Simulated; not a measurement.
# Cs2Cd2Br6, a composed functional: a self-consistent calculation at fixed positions

Program: an electronic-structure code (development build), plane waves with its own PAW datasets. The cell matches entry 4312887 of the Crystallography Open Database, at 0.984 times its volume per atom.

## Input

Lengths are in Å, energies in eV and positions fractional. Keys for the starting density, mixing and convergence are left out.

```yaml
crystal:
  lattice:
    - [3.843219, 6.65665, 0.0]
    - [-3.843219, 6.65665, 0.0]
    - [0.0, 0.0, 6.705655]
  atoms:
    - { symbol: Cs, position: [0.3333, 0.3334, 0.6336] }
    - { symbol: Cs, position: [0.6666, 0.6667, 0.1336] }
    - { symbol: Cd, position: [0.0, 0.0, 0.3784] }
    - { symbol: Cd, position: [0.0, 0.0, 0.8784] }
    - { symbol: Br, position: [0.33195, 0.83402, 0.6321] }
    - { symbol: Br, position: [0.16598, 0.16597, 0.1321] }
    - { symbol: Br, position: [0.83403, 0.33195, 0.6321] }
    - { symbol: Br, position: [0.66805, 0.16598, 0.1321] }
    - { symbol: Br, position: [0.83402, 0.83403, 0.6321] }
    - { symbol: Br, position: [0.16597, 0.66805, 0.1321] }
kpoints:
  mp_grid: { grid: [3, 3, 3], shift: [0.0, 0.0, 0.5] }
magnetization:
  spin_polarized: false
scf:
  occupations: { method: fermi_dirac }
  lower_state_search: "off"
hamiltonian:
  pseudopotentials: { kind: paw }
  xc: { exchange: r2scan, correlation: pbe }
basis:
  ecutwfc: 500
```

## Result

- Free energy: -44676.7751 eV per cell, -4467.6775 eV per atom (its zero depends on the PAW datasets)
- Energy extrapolated to zero smearing: -44676.7751 eV per cell
- Valence electrons: 100
- k-points at the start of the run: 10
- Spin: not polarised

Electrons near each atom are the smooth valence density's integral over a sphere (radii in Å: Cs 1.40, Cd 1.40, Br 1.40). The spheres may overlap, only waves up to 11 Å⁻¹ are summed, and the values aren't ionic charges.

| Atom | Electrons |
|---|---|
| Cs 1 | 6.68 |
| Cs 2 | 6.68 |
| Cd 3 | 18.56 |
| Cd 4 | 18.56 |
| Br 5 | 6.14 |
| Br 6 | 6.14 |
| Br 7 | 6.14 |
| Br 8 | 6.14 |
| Br 9 | 6.14 |
| Br 10 | 6.14 |

Long-wave Fourier components of the smooth valence density, as its integral over the cell times exp(-iG·r), in electrons:

| h k l | d, Å | Re | Im |
|---|---|---|---|
| 0 1 0 | 6.657 | 35.4 | 0.00 |
| 1 0 0 | 6.657 | 35.4 | 0.00 |
| 1 1 0 | 6.657 | 35.4 | 0.00 |
| 0 1 1 | 4.724 | 0.77 | 0.58 |
| 0 1 -1 | 4.724 | -0.76 | 0.58 |
| 1 0 1 | 4.724 | 0.76 | 0.58 |
| 1 0 -1 | 4.724 | -0.77 | 0.58 |
| 1 1 1 | 4.724 | -0.77 | -0.58 |
| 1 1 -1 | 4.724 | 0.77 | -0.58 |
| 1 -1 0 | 3.843 | 31.1 | 0.01 |
| 1 2 0 | 3.843 | 31.1 | 0.00 |
| 2 1 0 | 3.843 | 31.1 | 0.00 |
| 0 0 2 | 3.353 | -1.45 | 0.41 |
| 0 2 0 | 3.328 | 14.7 | 0.00 |

This state isn't known to be the ground state.
